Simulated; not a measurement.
# Mn4Sn2, PBE: a self-consistent calculation at fixed positions

Program: an electronic-structure code (development build), plane waves with its own PAW datasets. The cell matches entry 1539192 of the Crystallography Open Database, at 0.977 times its volume per atom.

## Input

Lengths are in Å, energies in eV and positions fractional. Keys for the starting density, mixing and convergence are left out.

```yaml
crystal:
  lattice:
    - [2.17289, 3.763555, 0.0]
    - [-2.17289, 3.763555, 0.0]
    - [0.0, 0.0, 5.457031]
  atoms:
    - { symbol: Mn, position: [0.0, 0.0, 0.0] }
    - { symbol: Mn, position: [0.0, 0.0, 0.5] }
    - { symbol: Sn, position: [0.3333, 0.3334, 0.25] }
    - { symbol: Sn, position: [0.6666, 0.6667, 0.75] }
    - { symbol: Mn, position: [0.3333, 0.3334, 0.75] }
    - { symbol: Mn, position: [0.6666, 0.6667, 0.25] }
kpoints:
  mp_grid: { grid: [5, 5, 4], shift: [0.0, 0.0, 0.0] }
magnetization:
  spin_polarized: false
scf:
  occupations: { method: fermi_dirac }
  lower_state_search: "off"
hamiltonian:
  pseudopotentials: { kind: paw }
  xc: pbe
basis:
  ecutwfc: 420
```

## Result

- Free energy: -27640.2119 eV per cell, -4606.7020 eV per atom (its zero depends on the PAW datasets)
- Energy extrapolated to zero smearing: -27639.9107 eV per cell
- Valence electrons: 88
- k-points at the start of the run: 27
- Spin: not polarised

Electrons near each atom are the smooth valence density's integral over a sphere (radii in Å: Mn 1.40, Sn 1.40). The spheres may overlap, only waves up to 11 Å⁻¹ are summed, and the values aren't ionic charges.

| Atom | Electrons |
|---|---|
| Mn 1 | 14.45 |
| Mn 2 | 14.45 |
| Sn 3 | 12.62 |
| Sn 4 | 12.62 |
| Mn 5 | 14.75 |
| Mn 6 | 14.75 |

Long-wave Fourier components of the smooth valence density, as its integral over the cell times exp(-iG·r), in electrons:

| h k l | d, Å | Re | Im |
|---|---|---|---|
| 0 1 0 | 3.764 | 2.06 | 0.01 |
| 1 0 0 | 3.764 | 2.06 | -0.01 |
| 1 1 0 | 3.764 | 2.07 | 0.00 |
| 1 0 1 | 3.098 | 3.94 | 0.00 |
| 1 0 -1 | 3.098 | -3.94 | 0.00 |
| 0 1 1 | 3.098 | 3.94 | 0.00 |
| 0 1 -1 | 3.098 | -3.94 | 0.00 |
| 1 1 1 | 3.098 | -3.94 | 0.00 |
| 1 1 -1 | 3.098 | 3.94 | 0.00 |
| 0 0 2 | 2.728 | -15.1 | 0.00 |
| 0 1 2 | 2.209 | 30.6 | 0.00 |
| 0 1 -2 | 2.209 | 30.6 | 0.00 |
| 1 0 2 | 2.209 | 30.6 | 0.00 |
| 1 0 -2 | 2.209 | 30.6 | 0.00 |

This state isn't known to be the ground state.
